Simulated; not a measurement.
# CaTiO3, a composed functional: a self-consistent calculation at fixed positions

Program: an electronic-structure code (development build), plane waves with its own PAW datasets. The cell matches entry 1011210 of the Crystallography Open Database, at 0.975 times its volume per atom.

## Input

Lengths are in Å, energies in eV and positions fractional. Keys for the starting density, mixing and convergence are left out.

```yaml
crystal:
  lattice:
    - [2.629012, 2.660747, 0.0]
    - [2.629012, -2.660747, 0.0]
    - [0.0, 0.0, -3.745673]
  atoms:
    - { symbol: Ca, position: [0.5, 0.5, 0.0], spin: 0.0 }
    - { symbol: Ti, position: [0.0, 0.0, 0.5], spin: 1.0 }
    - { symbol: O, position: [0.0, 0.0, 0.0], spin: 0.0 }
    - { symbol: O, position: [0.5, 0.0, 0.5], spin: 0.0 }
    - { symbol: O, position: [0.0, 0.5, 0.5], spin: 0.0 }
kpoints:
  mp_grid: { grid: [3, 3, 3], shift: [0, 0, 0] }
magnetization:
  spin_polarized: true
scf:
  occupations: { method: cold, width: 0.0848 }
hamiltonian:
  pseudopotentials: { kind: paw }
  xc:
    exchange: hjs_pbesol
    correlation: pbesol
    exx: { coeff: 0.327, omega: 0.263 }
basis:
  ecutwfc: 420
```

## Result

The hybrid ran on the mesh above. Its free energy and density were then corrected to a 5×5×5 mesh, by adding the change that a PBEsol run showed between the two meshes.

- Free energy: -5984.8829 eV per cell, -1196.9766 eV per atom (its zero depends on the PAW datasets)
- Valence electrons: 40
- k-points at the start of the run: 8
- Spin: collinear, with every site's spin moment under 0.01 μB

Electrons near each atom are the smooth valence density's integral over a sphere (radii in Å: Ca 1.40, Ti 1.40, O 0.95). The spheres may overlap, only waves up to 11 Å⁻¹ are summed, and the values aren't ionic charges.

| Atom | Electrons |
|---|---|
| Ca 1 | 8.39 |
| Ti 2 | 12.90 |
| O 3 | 5.86 |
| O 4 | 5.87 |
| O 5 | 5.87 |

Long-wave Fourier components of the smooth valence density, as the integral over the cell of the density times exp(-iG·r), in electrons:

| h k l | d, Å | Re | Im |
|---|---|---|---|
| 0 0 1 | 3.746 | -6.80 | 0.00 |
| 0 1 0 | 3.740 | 6.80 | 0.00 |
| 1 0 0 | 3.740 | 6.80 | 0.00 |
| 1 -1 0 | 2.661 | 7.24 | 0.00 |
| 0 1 1 | 2.647 | -7.21 | 0.00 |
| 0 1 -1 | 2.647 | -7.21 | 0.00 |
| 1 0 1 | 2.647 | -7.21 | 0.00 |
| 1 0 -1 | 2.647 | -7.21 | 0.00 |
| 1 1 0 | 2.629 | 7.16 | 0.00 |
| 1 -1 1 | 2.169 | 9.02 | 0.00 |
| 1 -1 -1 | 2.169 | 9.02 | 0.00 |
| 1 1 1 | 2.152 | 8.92 | 0.00 |
| 1 1 -1 | 2.152 | 8.92 | 0.00 |
| 0 0 2 | 1.873 | 15.9 | 0.00 |

This state isn't known to be the ground state. A hybrid can settle in a wrong state on a partly filled d or f shell, so these values are doubtful.
